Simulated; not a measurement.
# Nb4Pd2Ge6, a composed functional: a self-consistent calculation at fixed positions

Program: an electronic-structure code (development build), plane waves with its own PAW datasets. The cell is a known structure type with other elements put in, at an estimated volume. It was generated, and needn't be a real material.

## Input

Lengths are in Å, energies in eV and positions fractional. Keys for the starting density, mixing and convergence are left out.

```yaml
crystal:
  lattice:
    - [3.958954, 6.857105, 0.0]
    - [-3.958954, 6.857105, 0.0]
    - [0.0, 0.0, 3.908745]
  atoms:
    - { symbol: Nb, position: [0.0, 0.0, 0.5] }
    - { symbol: Nb, position: [0.5, 0.0, 0.0] }
    - { symbol: Nb, position: [0.0, 0.5, 0.0] }
    - { symbol: Nb, position: [0.5, 0.5, 0.0] }
    - { symbol: Pd, position: [0.3333, 0.3334, 0.0] }
    - { symbol: Pd, position: [0.6666, 0.6667, 0.0] }
    - { symbol: Ge, position: [0.1662, 0.1662, 0.0] }
    - { symbol: Ge, position: [0.8338, 0.3324, 0.0] }
    - { symbol: Ge, position: [0.6676, 0.1662, 0.0] }
    - { symbol: Ge, position: [0.8338, 0.8338, 0.0] }
    - { symbol: Ge, position: [0.1662, 0.6676, 0.0] }
    - { symbol: Ge, position: [0.3324, 0.8338, 0.0] }
kpoints:
  mp_grid: { grid: [3, 3, 5], shift: [0.0, 0.0, 0.5] }
magnetization:
  spin_polarized: false
scf:
  occupations: { method: fermi_dirac }
  lower_state_search: "off"
hamiltonian:
  pseudopotentials: { kind: paw }
  xc: { exchange: { rpw86: 0.54, slater: 0.46 }, correlation: vwn5 }
basis:
  ecutwfc: 420
```

## Result

- Free energy: -57873.9096 eV per cell, -4822.8258 eV per atom (its zero depends on the PAW datasets)
- Energy extrapolated to zero smearing: -57873.7845 eV per cell
- Valence electrons: 172
- k-points at the start of the run: 12
- Spin: not polarised

Electrons near each atom are the smooth valence density's integral over a sphere (radii in Å: Nb 1.40, Pd 1.40, Ge 1.40). The spheres may overlap, only waves up to 11 Å⁻¹ are summed, and the values aren't ionic charges.

| Atom | Electrons |
|---|---|
| Nb 1 | 11.15 |
| Nb 2 | 12.48 |
| Nb 3 | 12.48 |
| Nb 4 | 12.48 |
| Pd 5 | 18.42 |
| Pd 6 | 18.42 |
| Ge 7 | 14.03 |
| Ge 8 | 14.03 |
| Ge 9 | 14.03 |
| Ge 10 | 14.03 |
| Ge 11 | 14.03 |
| Ge 12 | 14.03 |

Long-wave Fourier components of the smooth valence density, as its integral over the cell times exp(-iG·r), in electrons:

| h k l | d, Å | Re | Im |
|---|---|---|---|
| 1 0 0 | 6.857 | -3.42 | -0.01 |
| 0 1 0 | 6.857 | -3.42 | 0.01 |
| 1 1 0 | 6.857 | -3.42 | 0.00 |
| 1 -1 0 | 3.959 | 5.37 | 0.02 |
| 2 1 0 | 3.959 | 5.37 | 0.01 |
| 1 2 0 | 3.959 | 5.37 | -0.01 |
| 0 0 1 | 3.909 | 111 | 0.00 |
| 2 0 0 | 3.429 | -12.9 | -0.01 |
| 0 2 0 | 3.429 | -12.9 | 0.01 |
| 2 2 0 | 3.429 | -12.9 | 0.00 |
| 0 1 1 | 3.396 | -17.7 | 0.00 |
| 0 1 -1 | 3.396 | -17.7 | 0.00 |
| 1 0 1 | 3.396 | -17.7 | 0.00 |
| 1 0 -1 | 3.396 | -17.7 | 0.00 |

This state isn't known to be the ground state.
